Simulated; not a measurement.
# SbSiTe3, r2SCAN: a self-consistent calculation at fixed positions

Program: an electronic-structure code (development build), plane waves with its own PAW datasets. The cell is a known structure type with other elements put in, at an estimated volume. It was generated, and needn't be a real material.

## Input

Lengths are in Å, energies in eV and positions fractional. Keys for the starting density, mixing and convergence are left out.

```yaml
crystal:
  lattice:
    - [3.503759, 6.068687, 0.0]
    - [-3.503759, 6.068687, 0.0]
    - [0.0, 0.0, 7.066236]
  atoms:
    - { symbol: Sb, position: [0.3333, 0.3334, 0.4999] }
    - { symbol: Si, position: [0.0, 0.0, 0.3382] }
    - { symbol: Te, position: [0.0, 0.6601, 0.23403] }
    - { symbol: Te, position: [0.3399, 0.0, 0.23403] }
    - { symbol: Te, position: [0.6601, 0.3399, 0.23403] }
kpoints:
  mp_grid: { grid: [3, 3, 3], shift: [0.0, 0.0, 0.5] }
magnetization:
  spin_polarized: false
scf:
  occupations: { method: fermi_dirac }
  lower_state_search: "off"
hamiltonian:
  pseudopotentials: { kind: paw }
  xc: r2scan
basis:
  ecutwfc: 500
```

## Result

- Free energy: -28121.1381 eV per cell, -5624.2276 eV per atom (its zero depends on the PAW datasets)
- Energy extrapolated to zero smearing: -28121.0738 eV per cell
- Valence electrons: 67
- k-points at the start of the run: 14
- Spin: not polarised

Electrons near each atom are the smooth valence density's integral over a sphere (radii in Å: Sb 1.40, Si 1.40, Te 1.40). The spheres may overlap, only waves up to 11 Å⁻¹ are summed, and the values aren't ionic charges.

| Atom | Electrons |
|---|---|
| Sb 1 | 12.86 |
| Si 2 | 3.28 |
| Te 3 | 14.06 |
| Te 4 | 14.06 |
| Te 5 | 14.06 |

Long-wave Fourier components of the smooth valence density, as its integral over the cell times exp(-iG·r), in electrons:

| h k l | d, Å | Re | Im |
|---|---|---|---|
| 0 0 1 | 7.066 | -10.6 | -45.4 |
| 0 1 0 | 6.069 | -4.48 | -11.0 |
| 1 0 0 | 6.069 | -4.47 | -11.0 |
| 1 1 0 | 6.069 | -4.47 | 11.0 |
| 0 1 1 | 4.604 | 4.46 | 8.82 |
| 0 1 -1 | 4.604 | 4.48 | 10.8 |
| 1 0 1 | 4.604 | 4.46 | 8.82 |
| 1 0 -1 | 4.604 | 4.47 | 10.8 |
| 1 1 1 | 4.604 | 4.48 | -10.8 |
| 1 1 -1 | 4.604 | 4.46 | -8.82 |
| 0 0 2 | 3.533 | -22.0 | -4.83 |
| 1 -1 0 | 3.504 | -4.41 | -27.5 |
| 1 2 0 | 3.504 | -4.41 | -27.5 |
| 2 1 0 | 3.504 | -4.41 | 27.5 |

This state isn't known to be the ground state.
